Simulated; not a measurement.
# B2PrGa3, r2SCAN +U: a self-consistent calculation at fixed positions

Program: an electronic-structure code (development build), plane waves with its own PAW datasets. The cell is a known structure type with other elements put in, then strained and with its atoms displaced. It was generated, and needn't be a real material.

## Input

Lengths are in Å, energies in eV and positions fractional. Keys for the starting density, mixing and convergence are left out.

```yaml
crystal:
  lattice:
    - [2.997969, 5.182104, 0.074858]
    - [-2.879645, 5.11379, 0.010521]
    - [0.035064, 0.026866, 3.232293]
  atoms:
    - { symbol: B, position: [0.292482, 0.314175, 0.071368] }
    - { symbol: B, position: [0.689206, 0.620876, 0.985618] }
    - { symbol: Pr, position: [0.96183, 0.01591, 0.038982] }
    - { symbol: Ga, position: [0.47253, 0.502796, 0.503178] }
    - { symbol: Ga, position: [0.526766, 0.004172, 0.522688] }
    - { symbol: Ga, position: [0.036284, 0.475162, 0.547762] }
kpoints:
  mp_grid: { grid: [4, 4, 6], shift: [0.5, 0.0, 0.5] }
magnetization:
  spin_polarized: false
scf:
  occupations: { method: fermi_dirac }
hamiltonian:
  pseudopotentials: { kind: paw }
  xc: r2scan
  hubbard:
    projectors: all-electron-ortho-atomic
    sites: [{ species: Ga, l: d, u_eff: 8.02 }]
basis:
  ecutwfc: 500
```

## Result

- Free energy: -18628.9822 eV per cell, -3104.8304 eV per atom (its zero depends on the PAW datasets)
- Energy extrapolated to zero smearing: -18628.8223 eV per cell
- Valence electrons: 58
- k-points at the start of the run: 48
- Spin: not polarised

Electrons near each atom are the smooth valence density's integral over a sphere (radii in Å: B 1.15, Pr 1.40, Ga 1.40). The spheres may overlap, only waves up to 11 Å⁻¹ are summed, and the values aren't ionic charges.

| Atom | Electrons |
|---|---|
| B 1 | 2.81 |
| B 2 | 2.45 |
| Pr 3 | 10.48 |
| Ga 4 | 12.10 |
| Ga 5 | 12.14 |
| Ga 6 | 12.44 |

Eigenvalues of the Hubbard occupation matrices (for one spin):

- Ga 4 3d: 1.00 1.00 1.00 1.00 1.00
- Ga 5 3d: 1.00 1.00 1.00 1.00 1.00
- Ga 6 3d: 0.99 1.00 1.00 1.00 1.00

Long-wave Fourier components of the smooth valence density, as its integral over the cell times exp(-iG·r), in electrons:

| h k l | d, Å | Re | Im |
|---|---|---|---|
| 1 0 0 | 5.154 | -3.56 | -0.42 |
| 1 1 0 | 5.146 | -4.53 | 5.38 |
| 0 1 0 | 5.053 | -4.38 | -3.37 |
| 0 0 1 | 3.231 | -19.1 | 2.32 |
| 2 1 0 | 2.993 | -1.17 | -0.47 |
| 1 -1 0 | 2.938 | -0.81 | 7.88 |
| 1 2 0 | 2.934 | -0.91 | 2.98 |
| 1 0 1 | 2.772 | 12.9 | 3.13 |
| 1 1 1 | 2.757 | 11.6 | -7.75 |
| 0 1 -1 | 2.736 | 11.8 | 3.15 |
| 1 1 -1 | 2.717 | 11.1 | 0.95 |
| 0 1 1 | 2.709 | 11.2 | -1.81 |
| 1 0 -1 | 2.705 | 12.5 | 2.87 |
| 2 0 0 | 2.577 | 25.3 | -1.73 |

This state isn't known to be the ground state.
